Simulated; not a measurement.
# Se2Dy6Te, PBE: a self-consistent calculation at fixed positions

Program: an electronic-structure code (development build), plane waves with its own PAW datasets. The cell is a known structure type with other elements put in, then strained and with its atoms displaced. It was generated, and needn't be a real material.

## Input

Lengths are in Å, energies in eV and positions fractional. Keys for the starting density, mixing and convergence are left out.

```yaml
crystal:
  lattice:
    - [8.547932, 0.004275, -0.007892]
    - [-4.270264, 7.368661, 0.008257]
    - [-0.003843, 0.002424, 4.148165]
  atoms:
    - { symbol: Se, position: [0.331442, 0.648078, 0.014173] }
    - { symbol: Se, position: [0.65937, 0.356359, 0.992124] }
    - { symbol: Dy, position: [0.625668, 0.060655, 0.584774] }
    - { symbol: Dy, position: [0.428522, 0.419622, 0.556572] }
    - { symbol: Dy, position: [0.98375, 0.545644, 0.439299] }
    - { symbol: Te, position: [0.022188, 0.998869, 0.510272] }
    - { symbol: Dy, position: [0.258185, 0.039719, 0.057229] }
    - { symbol: Dy, position: [0.765945, 0.814062, 0.913105] }
    - { symbol: Dy, position: [0.9839, 0.244672, 0.011368] }
kpoints:
  mp_grid: { grid: [3, 3, 4], shift: [0.5, 0.0, 0.5] }
magnetization:
  spin_polarized: false
scf:
  occupations: { method: fermi_dirac }
  lower_state_search: "off"
hamiltonian:
  pseudopotentials: { kind: paw }
  xc: pbe
basis:
  ecutwfc: 420
```

## Result

- Free energy: -81535.6420 eV per cell, -9059.5158 eV per atom (its zero depends on the PAW datasets)
- Energy extrapolated to zero smearing: -81533.4254 eV per cell
- Valence electrons: 168
- k-points at the start of the run: 18
- Spin: not polarised

Electrons near each atom are the smooth valence density's integral over a sphere (radii in Å: Se 1.40, Dy 1.40, Te 1.40). The spheres may overlap, only waves up to 11 Å⁻¹ are summed, and the values aren't ionic charges.

| Atom | Electrons |
|---|---|
| Se 1 | 14.91 |
| Se 2 | 15.04 |
| Dy 3 | 17.91 |
| Dy 4 | 17.86 |
| Dy 5 | 17.86 |
| Te 6 | 14.47 |
| Dy 7 | 18.07 |
| Dy 8 | 18.10 |
| Dy 9 | 18.03 |

Long-wave Fourier components of the smooth valence density, as its integral over the cell times exp(-iG·r), in electrons:

| h k l | d, Å | Re | Im |
|---|---|---|---|
| 1 0 0 | 7.398 | 6.95 | 6.20 |
| 1 -1 0 | 7.391 | 7.78 | 2.56 |
| 0 1 0 | 7.371 | 5.29 | -16.1 |
| 2 -1 0 | 4.274 | -6.17 | -1.02 |
| 1 1 0 | 4.262 | 9.60 | 5.90 |
| 1 -2 0 | 4.258 | 21.8 | -8.41 |
| 0 0 1 | 4.148 | 14.9 | 9.15 |
| 2 0 0 | 3.699 | 7.60 | 3.52 |
| 2 -2 0 | 3.696 | 11.3 | -6.26 |
| 0 2 0 | 3.685 | 23.1 | -2.77 |
| 1 -1 -1 | 3.621 | 13.0 | -3.48 |
| 1 0 -1 | 3.620 | 15.2 | 11.1 |
| 0 1 1 | 3.617 | 4.51 | 7.62 |
| 1 0 1 | 3.617 | -17.1 | -16.8 |

This state isn't known to be the ground state.
